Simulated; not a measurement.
# Cl8VCa6, r2SCAN: a self-consistent calculation at fixed positions

Program: an electronic-structure code (development build), plane waves with its own PAW datasets. The cell is a known structure type with other elements put in, then strained and with its atoms displaced. It was generated, and needn't be a real material.

## Input

Lengths are in Å, energies in eV and positions fractional. Keys for the starting density, mixing and convergence are left out.

```yaml
crystal:
  lattice:
    - [-0.093219, 5.718012, 5.462072]
    - [5.609145, -0.020375, 5.389227]
    - [5.663508, 5.69953, -0.074737]
  atoms:
    - { symbol: Cl, position: [0.230329, 0.220672, 0.315144] }
    - { symbol: Cl, position: [0.723805, 0.721149, 0.765466] }
    - { symbol: V, position: [0.004071, 0.988989, 0.017316] }
    - { symbol: Ca, position: [0.510561, 0.946034, 0.025177] }
    - { symbol: Ca, position: [0.523093, 0.988604, 0.511657] }
    - { symbol: Ca, position: [0.003005, 0.48605, 0.505313] }
    - { symbol: Ca, position: [0.981593, 0.530661, 0.996899] }
    - { symbol: Ca, position: [0.51049, 0.479944, 0.012299] }
    - { symbol: Ca, position: [0.996786, 0.954919, 0.514025] }
    - { symbol: Cl, position: [0.730036, 0.283323, 0.228995] }
    - { symbol: Cl, position: [0.272475, 0.717549, 0.244458] }
    - { symbol: Cl, position: [0.245494, 0.815259, 0.701829] }
    - { symbol: Cl, position: [0.75558, 0.250677, 0.73985] }
    - { symbol: Cl, position: [0.232391, 0.274278, 0.734601] }
    - { symbol: Cl, position: [0.735711, 0.755826, 0.28311] }
kpoints:
  mp_grid: { grid: [3, 3, 3], shift: [0.5, 0.0, 0.5] }
magnetization:
  spin_polarized: false
scf:
  occupations: { method: fermi_dirac }
  lower_state_search: "off"
hamiltonian:
  pseudopotentials: { kind: paw }
  xc: r2scan
basis:
  ecutwfc: 500
```

## Result

- Free energy: -22537.5342 eV per cell, -1502.5023 eV per atom (its zero depends on the PAW datasets)
- Energy extrapolated to zero smearing: -22537.3796 eV per cell
- Valence electrons: 129
- k-points at the start of the run: 14
- Spin: not polarised

Electrons near each atom are the smooth valence density's integral over a sphere (radii in Å: Cl 1.28, V 1.40, Ca 1.40). The spheres may overlap, only waves up to 11 Å⁻¹ are summed, and the values aren't ionic charges.

| Atom | Electrons |
|---|---|
| Cl 1 | 6.31 |
| Cl 2 | 6.40 |
| V 3 | 11.72 |
| Ca 4 | 8.52 |
| Ca 5 | 8.62 |
| Ca 6 | 8.60 |
| Ca 7 | 8.48 |
| Ca 8 | 8.64 |
| Ca 9 | 8.54 |
| Cl 10 | 6.31 |
| Cl 11 | 6.32 |
| Cl 12 | 6.32 |
| Cl 13 | 6.26 |
| Cl 14 | 6.26 |
| Cl 15 | 6.30 |

Long-wave Fourier components of the smooth valence density, as its integral over the cell times exp(-iG·r), in electrons:

| h k l | d, Å | Re | Im |
|---|---|---|---|
| 1 0 0 | 6.559 | 10.4 | 3.04 |
| 0 0 1 | 6.532 | 6.63 | -1.12 |
| 0 1 0 | 6.444 | 10.2 | 6.12 |
| 1 1 1 | 6.414 | 16.3 | -4.06 |
| 1 0 1 | 5.719 | -5.26 | 7.35 |
| 0 1 1 | 5.681 | -4.81 | 2.80 |
| 1 1 0 | 5.462 | -4.52 | -4.28 |
| 1 -1 0 | 4.044 | -2.20 | -1.63 |
| 1 1 2 | 4.017 | -4.80 | -5.14 |
| 1 0 -1 | 3.990 | -4.32 | 1.71 |
| 0 1 -1 | 3.951 | -6.09 | 1.67 |
| 2 1 1 | 3.949 | -3.74 | 2.45 |
| 1 2 1 | 3.886 | -2.36 | -1.79 |
| 1 -1 -1 | 3.447 | 6.97 | -1.14 |

This state isn't known to be the ground state.
